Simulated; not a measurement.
# Cl6Cr2Ti, BLYP: a self-consistent calculation at fixed positions

Program: an electronic-structure code (development build), plane waves with its own PAW datasets. The cell is a known structure type with other elements put in, at an estimated volume. It was generated, and needn't be a real material.

## Input

Lengths are in Å, energies in eV and positions fractional. Keys for the starting density, mixing and convergence are left out.

```yaml
crystal:
  lattice:
    - [0.0, 4.524995, 4.524995]
    - [4.524995, 0.0, 4.524995]
    - [4.524995, 4.524995, 0.0]
  atoms:
    - { symbol: Cl, position: [0.76, 0.24, 0.24] }
    - { symbol: Cl, position: [0.24, 0.76, 0.24] }
    - { symbol: Cl, position: [0.24, 0.76, 0.76] }
    - { symbol: Cl, position: [0.76, 0.24, 0.76] }
    - { symbol: Cl, position: [0.24, 0.24, 0.76] }
    - { symbol: Cl, position: [0.76, 0.76, 0.24] }
    - { symbol: Cr, position: [0.25, 0.25, 0.25] }
    - { symbol: Cr, position: [0.75, 0.75, 0.75] }
    - { symbol: Ti, position: [0.0, 0.0, 0.0] }
kpoints:
  mp_grid: { grid: [4, 4, 4], shift: [0.0, 0.0, 0.0] }
magnetization:
  spin_polarized: false
scf:
  occupations: { method: fermi_dirac, width: 0.1347 }
  lower_state_search: "off"
hamiltonian:
  pseudopotentials: { kind: paw }
  xc: blyp
basis:
  ecutwfc: 420
```

## Result

- Free energy: -15781.2038 eV per cell, -1753.4671 eV per atom (its zero depends on the PAW datasets)
- Energy extrapolated to zero smearing: -15780.4107 eV per cell
- Valence electrons: 82
- k-points at the start of the run: 8
- Spin: not polarised

Electrons near each atom are the smooth valence density's integral over a sphere (radii in Å: Cl 1.28, Cr 1.40, Ti 1.40). The spheres may overlap, only waves up to 11 Å⁻¹ are summed, and the values aren't ionic charges.

| Atom | Electrons |
|---|---|
| Cl 1 | 6.34 |
| Cl 2 | 6.34 |
| Cl 3 | 6.34 |
| Cl 4 | 6.34 |
| Cl 5 | 6.34 |
| Cl 6 | 6.34 |
| Cr 7 | 12.55 |
| Cr 8 | 12.55 |
| Ti 9 | 12.16 |

Long-wave Fourier components of the smooth valence density, as its integral over the cell times exp(-iG·r), in electrons:

| h k l | d, Å | Re | Im |
|---|---|---|---|
| 0 0 1 | 5.225 | 11.9 | 0.00 |
| 0 1 0 | 5.225 | 11.9 | 0.00 |
| 1 0 0 | 5.225 | 11.9 | 0.00 |
| 1 1 1 | 5.225 | 11.9 | 0.00 |
| 0 1 1 | 4.525 | -2.88 | 0.00 |
| 1 0 1 | 4.525 | -2.88 | 0.00 |
| 1 1 0 | 4.525 | -2.88 | 0.00 |
| 0 1 -1 | 3.200 | 19.5 | 0.00 |
| 1 0 -1 | 3.200 | 19.5 | 0.00 |
| 1 1 2 | 3.200 | 19.5 | 0.00 |
| 1 2 1 | 3.200 | 19.5 | 0.00 |
| 1 -1 0 | 3.200 | 19.5 | 0.00 |
| 2 1 1 | 3.200 | 19.5 | 0.00 |
| 1 1 -1 | 2.729 | 6.36 | 0.00 |

This state isn't known to be the ground state.
